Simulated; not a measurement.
# Ga2Ca2N2, r2SCAN with spin-orbit coupling: a self-consistent calculation at fixed positions

Program: an electronic-structure code (development build), plane waves with its own PAW datasets. The cell is strained, with displaced atoms. It was generated, and needn't be a real material.

## Input

Lengths are in Å, energies in eV and positions fractional. Keys for the starting density, mixing and convergence are left out.

```yaml
crystal:
  lattice:
    - [3.5287, 0.002224, -0.027276]
    - [0.002224, 3.53263, -0.002186]
    - [-0.057745, -0.004628, 7.514527]
  atoms:
    - { symbol: Ga, position: [0.959424, 0.507169, 0.08896] }
    - { symbol: Ga, position: [0.504217, 0.052383, 0.910696] }
    - { symbol: Ca, position: [0.005355, 0.475793, 0.65054] }
    - { symbol: Ca, position: [0.509124, 0.022488, 0.374798] }
    - { symbol: "N", position: [0.051301, 0.477062, 0.334034] }
    - { symbol: "N", position: [0.499425, 0.028878, 0.652854] }
kpoints:
  mp_grid: { grid: [5, 5, 3], shift: [0.5, 0.0, 0.5] }
magnetization:
  noncollinear: true
  spin_orbit: true
scf:
  occupations: { method: fermi_dirac }
hamiltonian:
  pseudopotentials: { kind: paw_fr }
  xc: r2scan
basis:
  ecutwfc: 500
```

## Result

- Free energy: -11991.7752 eV per cell, -1998.6292 eV per atom (its zero depends on the PAW datasets)
- Energy extrapolated to zero smearing: -11991.7520 eV per cell
- Valence electrons: 56
- k-points at the start of the run: 38
- Spin: spinor wavefunctions, with every site's spin moment under 0.01 μB

Electrons near each atom are the smooth valence density's integral over a sphere (radii in Å: Ga 1.40, Ca 1.40, N 1.02). The spheres may overlap, only waves up to 11 Å⁻¹ are summed, and the values aren't ionic charges.

| Atom | Electrons |
|---|---|
| Ga 1 | 12.28 |
| Ga 2 | 12.21 |
| Ca 3 | 8.69 |
| Ca 4 | 8.84 |
| N 5 | 4.86 |
| N 6 | 4.90 |

Long-wave Fourier components of the smooth valence density, as the integral over the cell of the density times exp(-iG·r), in electrons:

| h k l | d, Å | Re | Im |
|---|---|---|---|
| 0 0 1 | 7.514 | 3.81 | 0.70 |
| 0 0 2 | 3.757 | 3.38 | 0.10 |
| 0 1 0 | 3.533 | -0.50 | -5.92 |
| 1 0 0 | 3.528 | -0.55 | 1.62 |
| 1 0 -1 | 3.213 | 0.35 | 9.53 |
| 0 1 -1 | 3.198 | -3.47 | -7.30 |
| 0 1 1 | 3.195 | 0.64 | 6.41 |
| 1 0 1 | 3.175 | 1.35 | -4.07 |
| 1 0 -2 | 2.592 | -4.08 | 20.5 |
| 0 1 -2 | 2.575 | -0.84 | -18.9 |
| 0 1 2 | 2.572 | 4.32 | 18.1 |
| 1 0 2 | 2.552 | 0.06 | -17.1 |
| 0 0 3 | 2.505 | 12.4 | -1.16 |
| 1 1 0 | 2.498 | -30.7 | 2.56 |

This state isn't known to be the ground state.
